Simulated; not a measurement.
# Mn2Si2, PBEsol: a self-consistent calculation at fixed positions

Program: an electronic-structure code (development build), plane waves with its own PAW datasets. The cell is a known structure type with other elements put in, at an estimated volume. It was generated, and needn't be a real material.

## Input

Lengths are in Å, energies in eV and positions fractional. Keys for the starting density, mixing and convergence are left out.

```yaml
crystal:
  lattice:
    - [4.093801, 0.0, 0.0]
    - [0.0, 4.093801, 0.0]
    - [0.0, 0.0, 3.925758]
  atoms:
    - { symbol: Mn, position: [0.0, 0.5, 0.5] }
    - { symbol: Mn, position: [0.5, 0.0, 0.5] }
    - { symbol: Si, position: [0.0, 0.0, 0.0] }
    - { symbol: Si, position: [0.5, 0.5, 0.0] }
kpoints:
  mp_grid: { grid: [5, 5, 5], shift: [0.0, 0.0, 0.0] }
magnetization:
  spin_polarized: false
scf:
  occupations: { method: fermi_dirac, width: 0.0847 }
  lower_state_search: "off"
hamiltonian:
  pseudopotentials: { kind: paw }
  xc: pbesol
basis:
  ecutwfc: 420
```

## Result

- Free energy: -8977.6157 eV per cell, -2244.4039 eV per atom (its zero depends on the PAW datasets)
- Energy extrapolated to zero smearing: -8977.4923 eV per cell
- Valence electrons: 38
- k-points at the start of the run: 18
- Spin: not polarised

Electrons near each atom are the smooth valence density's integral over a sphere (radii in Å: Mn 1.40, Si 1.40). The spheres may overlap, only waves up to 11 Å⁻¹ are summed, and the values aren't ionic charges.

| Atom | Electrons |
|---|---|
| Mn 1 | 14.21 |
| Mn 2 | 14.21 |
| Si 3 | 3.04 |
| Si 4 | 3.04 |

Long-wave Fourier components of the smooth valence density, as its integral over the cell times exp(-iG·r), in electrons:

| h k l | d, Å | Re | Im |
|---|---|---|---|
| 0 0 1 | 3.926 | -20.2 | 0.00 |
| 1 1 0 | 2.895 | -18.5 | 0.00 |
| 1 -1 0 | 2.895 | -18.5 | 0.00 |
| 1 1 1 | 2.330 | 17.8 | 0.00 |
| 1 1 -1 | 2.330 | 17.8 | 0.00 |
| 1 -1 1 | 2.330 | 17.8 | 0.00 |
| 1 -1 -1 | 2.330 | 17.8 | 0.00 |
| 0 2 0 | 2.047 | 15.4 | 0.00 |
| 2 0 0 | 2.047 | 15.4 | 0.00 |
| 0 0 2 | 1.963 | 14.5 | 0.00 |
| 0 2 1 | 1.815 | -13.7 | 0.00 |
| 0 2 -1 | 1.815 | -13.7 | 0.00 |
| 2 0 1 | 1.815 | -13.7 | 0.00 |
| 2 0 -1 | 1.815 | -13.7 | 0.00 |

This state isn't known to be the ground state.
